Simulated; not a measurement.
# Sm2Ni2Al8, r2SCAN: a self-consistent calculation at fixed positions

Program: an electronic-structure code (development build), plane waves with its own PAW datasets. The cell is a slab in vacuum. It was generated, and needn't be a real material.

## Input

Lengths are in Å, energies in eV and positions fractional. Keys for the starting density, mixing and convergence are left out.

```yaml
crystal:
  lattice:
    - [6.555649, 0.0, 0.0]
    - [0.123345, -8.079535, 0.0]
    - [0.0, 0.0, 20.42390558]
  atoms:
    - { symbol: Sm, position: [0.753801, 0.279414, 0.45652334] }
    - { symbol: Sm, position: [0.266242, 0.825753, 0.50617214] }
    - { symbol: Ni, position: [0.724946, 0.620612, 0.52298096] }
    - { symbol: Ni, position: [0.242972, 0.464289, 0.43203401] }
    - { symbol: Al, position: [0.913923, 0.637028, 0.43464199] }
    - { symbol: Al, position: [0.457371, 0.46465, 0.54027186] }
    - { symbol: Al, position: [0.052301, 0.457324, 0.53859855] }
    - { symbol: Al, position: [0.567453, 0.627108, 0.41617897] }
    - { symbol: Al, position: [0.736244, 0.87496, 0.49710119] }
    - { symbol: Al, position: [0.26759, 0.217489, 0.47278954] }
    - { symbol: Al, position: [0.971695, 0.094712, 0.57865288] }
    - { symbol: Al, position: [0.475098, 0.121766, 0.58382103] }
kpoints:
  mp_grid: { grid: [3, 3, 1], shift: [0.0, 0.0, 0.0] }
magnetization:
  spin_polarized: false
scf:
  occupations: { method: fermi_dirac, width: 0.0502 }
hamiltonian:
  pseudopotentials: { kind: paw }
  xc: r2scan
efield:
  axis: 3
  dipole_correction: true
basis:
  ecutwfc: 500
```

## Result

- Free energy: -32514.2917 eV per cell, -2709.5243 eV per atom (its zero depends on the PAW datasets)
- Energy extrapolated to zero smearing: -32514.2247 eV per cell
- Valence electrons: 92
- k-points at the start of the run: 5
- Spin: not polarised

Electrons near each atom are the smooth valence density's integral over a sphere (radii in Å: Sm 1.40, Ni 1.38, Al 1.40). The spheres may overlap, only waves up to 11 Å⁻¹ are summed, and the values aren't ionic charges.

| Atom | Electrons |
|---|---|
| Sm 1 | 13.71 |
| Sm 2 | 13.65 |
| Ni 3 | 18.10 |
| Ni 4 | 17.68 |
| Al 5 | 2.43 |
| Al 6 | 2.23 |
| Al 7 | 2.09 |
| Al 8 | 2.17 |
| Al 9 | 2.24 |
| Al 10 | 2.21 |
| Al 11 | 1.70 |
| Al 12 | 1.73 |

Long-wave Fourier components of the smooth valence density, as its integral over the cell times exp(-iG·r), in electrons:

| h k l | d, Å | Re | Im |
|---|---|---|---|
| 0 0 1 | 20.424 | -86.4 | -7.35 |
| 0 0 2 | 10.212 | 71.5 | 13.0 |
| 0 1 0 | 8.079 | -27.6 | 5.58 |
| 0 1 1 | 7.513 | 21.0 | 1.75 |
| 0 1 -1 | 7.513 | 30.2 | -14.4 |
| 0 0 3 | 6.808 | -51.8 | -15.8 |
| 1 0 0 | 6.555 | -3.58 | 0.55 |
| 0 1 2 | 6.336 | -10.8 | -5.29 |
| 0 1 -2 | 6.336 | -29.5 | 21.8 |
| 1 0 1 | 6.241 | -1.05 | -1.92 |
| 1 0 -1 | 6.241 | 7.93 | -0.65 |
| 1 0 2 | 5.516 | 5.13 | 4.60 |
| 1 0 -2 | 5.516 | -11.3 | 2.03 |
| 0 1 3 | 5.206 | -1.58 | 4.12 |

This state isn't known to be the ground state.
